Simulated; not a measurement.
# SiCaO4Li2, PBE: a self-consistent calculation at fixed positions

Program: an electronic-structure code (development build), plane waves with its own PAW datasets. The cell matches entry 1529968 of the Crystallography Open Database, at 0.986 times its volume per atom.

## Input

Lengths are in Å, energies in eV and positions fractional. Keys for the starting density, mixing and convergence are left out.

```yaml
crystal:
  lattice:
    - [-2.511988, 2.511988, 3.228206]
    - [2.511988, -2.511988, 3.228206]
    - [2.511988, 2.511988, -3.228206]
  atoms:
    - { symbol: Si, position: [0.0, 0.0, 0.0] }
    - { symbol: Ca, position: [0.5, 0.5, 0.0] }
    - { symbol: O, position: [0.331, 0.331, 0.378] }
    - { symbol: O, position: [0.669, 0.047, 0.0] }
    - { symbol: O, position: [0.953, 0.953, 0.622] }
    - { symbol: O, position: [0.047, 0.669, 0.0] }
    - { symbol: Li, position: [0.75, 0.25, 0.5] }
    - { symbol: Li, position: [0.25, 0.75, 0.5] }
kpoints:
  mp_grid: { grid: [5, 5, 5], shift: [0.5, 0.5, 0.5] }
magnetization:
  spin_polarized: false
scf:
  occupations: { method: fermi_dirac }
  lower_state_search: "off"
hamiltonian:
  pseudopotentials: { kind: paw }
  xc: pbe
basis:
  ecutwfc: 420
```

## Result

- Free energy: -5143.2780 eV per cell, -642.9098 eV per atom (its zero depends on the PAW datasets)
- Energy extrapolated to zero smearing: -5143.2780 eV per cell
- Valence electrons: 44
- k-points at the start of the run: 18
- Spin: not polarised

Electrons near each atom are the smooth valence density's integral over a sphere (radii in Å: Si 1.40, Ca 1.40, O 0.95, Li 1.40). The spheres may overlap, only waves up to 11 Å⁻¹ are summed, and the values aren't ionic charges.

| Atom | Electrons |
|---|---|
| Si 1 | 7.43 |
| Ca 2 | 8.52 |
| O 3 | 5.86 |
| O 4 | 5.86 |
| O 5 | 5.86 |
| O 6 | 5.86 |
| Li 7 | 3.78 |
| Li 8 | 3.78 |

Long-wave Fourier components of the smooth valence density, as its integral over the cell times exp(-iG·r), in electrons:

| h k l | d, Å | Re | Im |
|---|---|---|---|
| 0 1 0 | 3.965 | -0.22 | 0.00 |
| 0 1 -1 | 3.965 | -0.22 | 0.00 |
| 1 0 0 | 3.965 | -0.22 | 0.00 |
| 1 0 -1 | 3.965 | -0.22 | 0.00 |
| 0 0 1 | 3.553 | 6.51 | 0.00 |
| 1 -1 0 | 3.553 | 6.51 | 0.00 |
| 1 1 -1 | 3.228 | -0.92 | 0.00 |
| 1 -1 1 | 2.512 | -2.80 | 0.00 |
| 1 -1 -1 | 2.512 | -2.80 | 0.00 |
| 0 2 -1 | 2.389 | 7.87 | -12.9 |
| 1 1 0 | 2.389 | 7.87 | 12.9 |
| 1 1 -2 | 2.389 | 7.87 | 12.9 |
| 2 0 -1 | 2.389 | 7.87 | -12.9 |
| 0 1 1 | 2.122 | -6.01 | 6.68 |

This state isn't known to be the ground state.
